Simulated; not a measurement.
# PLa, HSE06: a self-consistent calculation at fixed positions

Program: an electronic-structure code (development build), plane waves with its own PAW datasets. The cell is strained, with displaced atoms. It was generated, and needn't be a real material.

## Input

Lengths are in Å, energies in eV and positions fractional. Keys for the starting density, mixing and convergence are left out.

```yaml
crystal:
  lattice:
    - [0.01926, 3.08074, 3.116014]
    - [3.046955, 0.038746, 3.096528]
    - [3.078562, 3.092861, 0.007139]
  atoms:
    - { symbol: P, position: [0.515507, 0.518606, 0.504441] }
    - { symbol: La, position: [0.019308, 0.988168, 0.034483] }
kpoints:
  mp_grid: { grid: [3, 3, 3], shift: [0, 0, 0] }
magnetization:
  spin_polarized: false
scf:
  occupations: { method: fermi_dirac }
hamiltonian:
  pseudopotentials: { kind: paw }
  xc: hse06
basis:
  ecutwfc: 420
```

## Result

The hybrid ran on the mesh above. Its free energy and density were then corrected to a 5×5×5 mesh, by adding the change that a PBE run showed between the two meshes.

- Free energy: -7014.1442 eV per cell, -3507.0721 eV per atom (its zero depends on the PAW datasets)
- Valence electrons: 16
- k-points at the start of the run: 14
- Spin: not polarised

Electrons near each atom are the smooth valence density's integral over a sphere (radii in Å: P 1.39, La 1.40). The spheres may overlap, only waves up to 11 Å⁻¹ are summed, and the values aren't ionic charges.

| Atom | Electrons |
|---|---|
| P 1 | 4.52 |
| La 2 | 8.08 |

Long-wave Fourier components of the smooth valence density, as its integral over the cell times exp(-iG·r), in electrons:

| h k l | d, Å | Re | Im |
|---|---|---|---|
| 1 1 1 | 3.575 | 2.43 | -0.72 |
| 0 0 1 | 3.564 | 2.41 | -1.04 |
| 1 0 0 | 3.545 | 2.49 | -0.37 |
| 0 1 0 | 3.515 | 2.51 | 0.68 |
| 1 1 0 | 3.103 | 6.13 | -0.64 |
| 1 0 1 | 3.067 | 5.80 | -1.57 |
| 0 1 1 | 3.053 | 5.93 | -0.85 |
| 2 1 1 | 2.191 | 2.30 | -0.90 |
| 1 1 2 | 2.182 | 2.19 | -1.02 |
| 1 0 -1 | 2.180 | 2.42 | 0.15 |
| 0 1 -1 | 2.172 | 2.31 | 0.50 |
| 1 2 1 | 2.172 | 2.32 | -0.53 |
| 1 -1 0 | 2.146 | 2.23 | -0.35 |
| 2 2 1 | 1.871 | 1.00 | -0.31 |

This state isn't known to be the ground state.
